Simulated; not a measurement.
# Yb4Rh4In4, r2SCAN: a self-consistent calculation at fixed positions

Program: an electronic-structure code (development build), plane waves with its own PAW datasets. The cell is a known structure type with other elements put in, at an estimated volume. It was generated, and needn't be a real material.

## Input

Lengths are in Å, energies in eV and positions fractional. Keys for the starting density, mixing and convergence are left out.

```yaml
crystal:
  lattice:
    - [7.12193, 0.0, 0.0]
    - [0.0, 4.508275, 0.0]
    - [0.0, 0.0, 7.789898]
  atoms:
    - { symbol: Yb, position: [0.0, 0.25, 0.7] }
    - { symbol: Yb, position: [0.5, 0.75, 0.2] }
    - { symbol: Yb, position: [0.5, 0.25, 0.8] }
    - { symbol: Yb, position: [0.0, 0.75, 0.3] }
    - { symbol: Rh, position: [0.199, 0.25, 0.09] }
    - { symbol: Rh, position: [0.301, 0.75, 0.59] }
    - { symbol: Rh, position: [0.699, 0.25, 0.41] }
    - { symbol: Rh, position: [0.801, 0.75, 0.91] }
    - { symbol: In, position: [0.301, 0.25, 0.41] }
    - { symbol: In, position: [0.199, 0.75, 0.91] }
    - { symbol: In, position: [0.801, 0.25, 0.09] }
    - { symbol: In, position: [0.699, 0.75, 0.59] }
kpoints:
  mp_grid: { grid: [3, 4, 3], shift: [0.0, 0.0, 0.0] }
magnetization:
  spin_polarized: false
scf:
  occupations: { method: fermi_dirac, width: 0.0228 }
  lower_state_search: standard
hamiltonian:
  pseudopotentials: { kind: paw }
  xc: r2scan
basis:
  ecutwfc: 500
```

## Result

- Free energy: -103339.5382 eV per cell, -8611.6282 eV per atom (its zero depends on the PAW datasets)
- Energy extrapolated to zero smearing: -103339.5287 eV per cell
- Valence electrons: 216
- k-points at the start of the run: 12
- Spin: not polarised

Electrons near each atom are the smooth valence density's integral over a sphere (radii in Å: Yb 1.40, Rh 1.40, In 1.40). The spheres may overlap, only waves up to 11 Å⁻¹ are summed, and the values aren't ionic charges.

| Atom | Electrons |
|---|---|
| Yb 1 | 22.04 |
| Yb 2 | 22.04 |
| Yb 3 | 22.04 |
| Yb 4 | 22.04 |
| Rh 5 | 16.36 |
| Rh 6 | 16.36 |
| Rh 7 | 16.36 |
| Rh 8 | 16.36 |
| In 9 | 11.74 |
| In 10 | 11.74 |
| In 11 | 11.74 |
| In 12 | 11.74 |

Long-wave Fourier components of the smooth valence density, as its integral over the cell times exp(-iG·r), in electrons:

| h k l | d, Å | Re | Im |
|---|---|---|---|
| 1 0 1 | 5.256 | 1.21 | 0.00 |
| 1 0 -1 | 5.256 | 1.21 | 0.00 |
| 0 1 1 | 3.902 | 23.9 | 0.00 |
| 0 1 -1 | 3.902 | -23.9 | 0.00 |
| 0 0 2 | 3.895 | -23.1 | 0.00 |
| 2 0 0 | 3.561 | 4.74 | 0.00 |
| 1 1 1 | 3.422 | -11.2 | 0.00 |
| 1 1 -1 | 3.422 | -11.2 | 0.00 |
| 1 -1 1 | 3.422 | 11.2 | 0.00 |
| 1 -1 -1 | 3.422 | 11.2 | 0.00 |
| 1 0 2 | 3.417 | -12.0 | 0.00 |
| 1 0 -2 | 3.417 | 12.0 | 0.00 |
| 2 0 1 | 3.239 | -4.26 | 0.00 |
| 2 0 -1 | 3.239 | 4.26 | 0.00 |

This state isn't known to be the ground state.
